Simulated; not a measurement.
# Cr2O4, r2SCAN: a self-consistent calculation at fixed positions

Program: an electronic-structure code (development build), plane waves with its own PAW datasets. The cell is a known structure type with other elements put in, at an estimated volume. It was generated, and needn't be a real material.

## Input

Lengths are in Å, energies in eV and positions fractional. Keys for the starting density, mixing and convergence are left out.

```yaml
crystal:
  lattice:
    - [4.442069, 0.0, 0.0]
    - [0.0, 4.442069, 0.0]
    - [0.0, 0.0, 3.07113]
  atoms:
    - { symbol: Cr, position: [0.0, 0.0, 0.0], spin: 3.0 }
    - { symbol: Cr, position: [0.5, 0.5, 0.5], spin: 3.0 }
    - { symbol: O, position: [0.3056, 0.3056, 0.0] }
    - { symbol: O, position: [0.1944, 0.8056, 0.5] }
    - { symbol: O, position: [0.6944, 0.6944, 0.0] }
    - { symbol: O, position: [0.8056, 0.1944, 0.5] }
kpoints:
  mp_grid: { grid: [4, 4, 6], shift: [0.5, 0.5, 0.5] }
magnetization:
  spin_polarized: true
scf:
  occupations: { method: fermi_dirac }
hamiltonian:
  pseudopotentials: { kind: paw }
  xc: r2scan
basis:
  ecutwfc: 500
```

## Result

- Free energy: -9042.1831 eV per cell, -1507.0305 eV per atom (its zero depends on the PAW datasets)
- Energy extrapolated to zero smearing: -9042.1627 eV per cell
- Valence electrons: 52
- k-points at the start of the run: 9
- Spin: collinear
- Total spin moment of the cell: about 4.0 μB

Electrons near each atom are the smooth valence density's integral over a sphere (radii in Å: Cr 1.40, O 0.95). The spheres may overlap, only waves up to 11 Å⁻¹ are summed, and the values aren't ionic charges. The spin moments are the program's own, from other spheres that don't overlap.

| Atom | Electrons | Spin moment, μB |
|---|---|---|
| Cr 1 | 14.21 | 1.93 |
| Cr 2 | 14.21 | 1.93 |
| O 3 | 5.72 | -0.16 |
| O 4 | 5.72 | -0.16 |
| O 5 | 5.72 | -0.16 |
| O 6 | 5.72 | -0.16 |

Long-wave Fourier components of the smooth valence density, as its integral over the cell times exp(-iG·r), in electrons:

| h k l | d, Å | Re | Im |
|---|---|---|---|
| 1 1 0 | 3.141 | 21.0 | 0.00 |
| 1 -1 0 | 3.141 | 21.0 | 0.00 |
| 0 1 1 | 2.526 | 10.9 | 0.00 |
| 0 1 -1 | 2.526 | 10.9 | 0.00 |
| 1 0 1 | 2.526 | 10.9 | 0.00 |
| 1 0 -1 | 2.526 | 10.9 | 0.00 |
| 0 2 0 | 2.221 | 4.10 | 0.00 |
| 2 0 0 | 2.221 | 4.10 | 0.00 |
| 1 1 1 | 2.196 | -12.0 | 0.00 |
| 1 1 -1 | 2.196 | -12.0 | 0.00 |
| 1 -1 1 | 2.196 | 12.0 | 0.00 |
| 1 -1 -1 | 2.196 | 12.0 | 0.00 |
| 1 2 0 | 1.987 | 7.25 | 0.00 |
| 1 -2 0 | 1.987 | -7.25 | 0.00 |

This state isn't known to be the ground state.
